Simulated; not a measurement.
# SmBi2O4Br, PBE +U: a self-consistent calculation at fixed positions

Program: an electronic-structure code (development build), plane waves with its own PAW datasets. The cell is a known structure type with other elements put in, at an estimated volume. It was generated, and needn't be a real material.

## Input

Lengths are in Å, energies in eV and positions fractional. Keys for the starting density, mixing and convergence are left out.

```yaml
crystal:
  lattice:
    - [3.840114, 0.0, 0.0]
    - [0.0, 3.840114, 0.0]
    - [0.0, 0.0, 9.11837]
  atoms:
    - { symbol: Sm, position: [0.0, 0.0, 0.0], spin: 5.0 }
    - { symbol: Bi, position: [0.5, 0.5, 0.7293] }
    - { symbol: Bi, position: [0.5, 0.5, 0.2707] }
    - { symbol: O, position: [0.5, 0.0, 0.854] }
    - { symbol: O, position: [0.0, 0.5, 0.854] }
    - { symbol: O, position: [0.5, 0.0, 0.146] }
    - { symbol: O, position: [0.0, 0.5, 0.146] }
    - { symbol: Br, position: [0.0, 0.0, 0.5] }
kpoints:
  mp_grid: { grid: [5, 5, 2], shift: [0.5, 0.5, 0.0] }
magnetization:
  spin_polarized: true
scf:
  occupations: { method: methfessel_paxton, width: 0.2349 }
hamiltonian:
  pseudopotentials: { kind: paw }
  xc: pbe
  hubbard: { projectors: atomic, sites: [{ species: Sm, l: f, u_eff: 4.14 }] }
basis:
  ecutwfc: 420
```

## Result

- Free energy: -38094.1750 eV per cell, -4761.7719 eV per atom (its zero depends on the PAW datasets)
- Energy extrapolated to zero smearing: -38094.1750 eV per cell
- Valence electrons: 77
- k-points at the start of the run: 26 (the crystal's symmetry wasn't imposed)
- Spin: collinear
- Total spin moment of the cell: about 5.0 μB

Electrons near each atom are the smooth valence density's integral over a sphere (radii in Å: Sm 1.40, Bi 1.40, O 0.95, Br 1.40). The spheres may overlap, only waves up to 11 Å⁻¹ are summed, and the values aren't ionic charges. The spin moments are the program's own, from other spheres that don't overlap.

| Atom | Electrons | Spin moment, μB |
|---|---|---|
| Sm 1 | 13.85 | 4.88 |
| Bi 2 | 12.75 | 0.00 |
| Bi 3 | 12.75 | 0.00 |
| O 4 | 5.73 | -0.02 |
| O 5 | 5.73 | -0.02 |
| O 6 | 5.73 | -0.02 |
| O 7 | 5.73 | -0.02 |
| Br 8 | 6.08 | 0.00 |

Eigenvalues of the Hubbard occupation matrices (spin up; spin down):

- Sm 1 4f: 0.03 0.09 1.00 1.00 1.00 1.00 1.00; 0.01 0.01 0.01 0.01 0.01 0.02 0.05

Long-wave Fourier components of the smooth valence density, as its integral over the cell times exp(-iG·r), in electrons:

| h k l | d, Å | Re | Im |
|---|---|---|---|
| 0 0 1 | 9.118 | 19.0 | 0.00 |
| 0 0 2 | 4.559 | -9.98 | 0.00 |
| 0 1 0 | 3.840 | -4.61 | 0.00 |
| 1 0 0 | 3.840 | -4.60 | 0.00 |
| 0 1 1 | 3.539 | 8.78 | 0.00 |
| 0 1 -1 | 3.539 | 8.77 | 0.00 |
| 1 0 1 | 3.539 | 8.78 | 0.00 |
| 1 0 -1 | 3.539 | 8.78 | 0.00 |
| 0 0 3 | 3.039 | -5.00 | 0.00 |
| 0 1 2 | 2.937 | 26.1 | 0.00 |
| 0 1 -2 | 2.937 | 26.1 | 0.00 |
| 1 0 2 | 2.937 | 26.1 | 0.00 |
| 1 0 -2 | 2.937 | 26.1 | 0.00 |
| 1 1 0 | 2.715 | 7.23 | 0.00 |

This state isn't known to be the ground state. An open f shell has many self-consistent states, and a run often ends in a higher one.
